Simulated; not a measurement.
# F2Br4S8, r2SCAN: a self-consistent calculation at fixed positions

Program: an electronic-structure code (development build), plane waves with its own PAW datasets. The cell is a known structure type with other elements put in, then strained and with its atoms displaced. It was generated, and needn't be a real material.

## Input

Lengths are in Å, energies in eV and positions fractional. Keys for the starting density, mixing and convergence are left out.

```yaml
crystal:
  lattice:
    - [-0.016694, 5.463481, 5.537047]
    - [5.533503, -0.050401, 5.570755]
    - [5.511627, 5.475313, -0.028525]
  atoms:
    - { symbol: F, position: [0.006814, 0.000257, 0.999597] }
    - { symbol: F, position: [0.251175, 0.252251, 0.267188] }
    - { symbol: Br, position: [0.632705, 0.625961, 0.612026] }
    - { symbol: Br, position: [0.127875, 0.618995, 0.616041] }
    - { symbol: Br, position: [0.624412, 0.617343, 0.124443] }
    - { symbol: Br, position: [0.61643, 0.1406, 0.616766] }
    - { symbol: S, position: [0.364106, 0.401689, 0.399421] }
    - { symbol: S, position: [0.417574, 0.86011, 0.854672] }
    - { symbol: S, position: [0.390015, 0.396969, 0.828438] }
    - { symbol: S, position: [0.88799, 0.399687, 0.840064] }
    - { symbol: S, position: [0.832902, 0.386782, 0.398521] }
    - { symbol: S, position: [0.87451, 0.854548, 0.872262] }
    - { symbol: S, position: [0.379982, 0.833998, 0.397873] }
    - { symbol: S, position: [0.852326, 0.856172, 0.418761] }
kpoints:
  mp_grid: { grid: [3, 3, 3], shift: [0.0, 0.0, 0.5] }
magnetization:
  spin_polarized: false
scf:
  occupations: { method: fermi_dirac, width: 0.1017 }
  lower_state_search: "off"
hamiltonian:
  pseudopotentials: { kind: paw }
  xc: r2scan
basis:
  ecutwfc: 500
```

## Result

- Free energy: -20017.2134 eV per cell, -1429.8010 eV per atom (its zero depends on the PAW datasets)
- Energy extrapolated to zero smearing: -20017.0780 eV per cell
- Valence electrons: 90
- k-points at the start of the run: 14
- Spin: not polarised

Electrons near each atom are the smooth valence density's integral over a sphere (radii in Å: F 0.96, Br 1.40, S 1.32). The spheres may overlap, only waves up to 11 Å⁻¹ are summed, and the values aren't ionic charges.

| Atom | Electrons |
|---|---|
| F 1 | 6.55 |
| F 2 | 6.55 |
| Br 3 | 5.96 |
| Br 4 | 5.98 |
| Br 5 | 5.86 |
| Br 6 | 5.89 |
| S 7 | 5.01 |
| S 8 | 4.93 |
| S 9 | 4.97 |
| S 10 | 4.93 |
| S 11 | 4.98 |
| S 12 | 4.88 |
| S 13 | 4.96 |
| S 14 | 4.98 |

Long-wave Fourier components of the smooth valence density, as its integral over the cell times exp(-iG·r), in electrons:

| h k l | d, Å | Re | Im |
|---|---|---|---|
| 0 1 0 | 6.428 | -5.82 | 4.27 |
| 0 0 1 | 6.394 | -7.17 | 5.10 |
| 1 0 0 | 6.376 | -3.47 | 2.88 |
| 1 1 1 | 6.350 | -2.13 | -3.99 |
| 1 1 0 | 5.568 | -0.20 | -0.09 |
| 0 1 1 | 5.531 | 2.48 | 0.55 |
| 1 0 1 | 5.494 | 1.14 | 0.65 |
| 0 1 -1 | 3.933 | 13.5 | 1.10 |
| 1 2 1 | 3.926 | 13.1 | 0.04 |
| 1 0 -1 | 3.922 | 13.3 | 0.05 |
| 1 -1 0 | 3.912 | 12.9 | 0.56 |
| 2 1 1 | 3.889 | 12.8 | -0.76 |
| 1 1 2 | 3.884 | 12.8 | -0.59 |
| 1 2 0 | 3.365 | 9.46 | 8.63 |

This state isn't known to be the ground state.
